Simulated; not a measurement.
# Se4Nd2Na2, PBE: a self-consistent calculation at fixed positions

Program: an electronic-structure code (development build), plane waves with its own PAW datasets. The cell is a known structure type with other elements put in, then strained and with its atoms displaced. It was generated, and needn't be a real material.

## Input

Lengths are in Å, energies in eV and positions fractional. Keys for the starting density, mixing and convergence are left out.

```yaml
crystal:
  lattice:
    - [1.890235, 3.235656, 0.004183]
    - [-1.891225, 3.236228, -0.011958]
    - [0.069627, -0.019366, 16.200972]
  atoms:
    - { symbol: Se, position: [0.338131, 0.314217, 0.138165] }
    - { symbol: Se, position: [0.641231, 0.655388, 0.638438] }
    - { symbol: Se, position: [0.299773, 0.369915, 0.377458] }
    - { symbol: Se, position: [0.65603, 0.713145, 0.85772] }
    - { symbol: Nd, position: [0.996507, 0.990074, 0.235476] }
    - { symbol: Nd, position: [0.95537, 0.037314, 0.749746] }
    - { symbol: Na, position: [0.982673, 0.070173, 0.018154] }
    - { symbol: Na, position: [0.025516, 0.006958, 0.510346] }
kpoints:
  mp_grid: { grid: [6, 6, 2], shift: [0.5, 0.5, 0.5] }
magnetization:
  spin_polarized: false
scf:
  occupations: { method: fermi_dirac }
  lower_state_search: "off"
hamiltonian:
  pseudopotentials: { kind: paw }
  xc: pbe
basis:
  ecutwfc: 420
```

## Result

- Free energy: -39518.0287 eV per cell, -4939.7536 eV per atom (its zero depends on the PAW datasets)
- Energy extrapolated to zero smearing: -39517.4654 eV per cell
- Valence electrons: 110
- k-points at the start of the run: 36
- Spin: not polarised

Electrons near each atom are the smooth valence density's integral over a sphere (radii in Å: Se 1.40, Nd 1.40, Na 1.40). The spheres may overlap, only waves up to 11 Å⁻¹ are summed, and the values aren't ionic charges.

| Atom | Electrons |
|---|---|
| Se 1 | 15.36 |
| Se 2 | 15.19 |
| Se 3 | 14.95 |
| Se 4 | 15.17 |
| Nd 5 | 11.70 |
| Nd 6 | 11.70 |
| Na 7 | 8.24 |
| Na 8 | 8.26 |

Long-wave Fourier components of the smooth valence density, as the integral over the cell of the density times exp(-iG·r), in electrons:

| h k l | d, Å | Re | Im |
|---|---|---|---|
| 0 0 1 | 16.201 | -0.29 | 0.96 |
| 0 0 2 | 8.100 | -15.7 | -5.13 |
| 0 0 3 | 5.400 | -6.26 | -5.78 |
| 0 0 4 | 4.050 | -18.2 | 1.95 |
| 0 1 0 | 3.265 | 5.87 | -2.69 |
| 1 0 0 | 3.264 | 4.53 | -0.41 |
| 0 0 5 | 3.240 | 8.24 | -4.47 |
| 1 1 0 | 3.236 | 4.26 | -2.68 |
| 0 1 -1 | 3.206 | 33.1 | -4.03 |
| 1 0 1 | 3.204 | -30.9 | -0.47 |
| 1 0 -1 | 3.196 | 30.7 | 7.59 |
| 0 1 1 | 3.196 | -22.8 | -1.05 |
| 1 1 -1 | 3.175 | -31.6 | -0.07 |
| 1 1 1 | 3.172 | 26.2 | -0.04 |

This state isn't known to be the ground state. Spin polarisation was switched off, and a magnetic state may lie much lower.
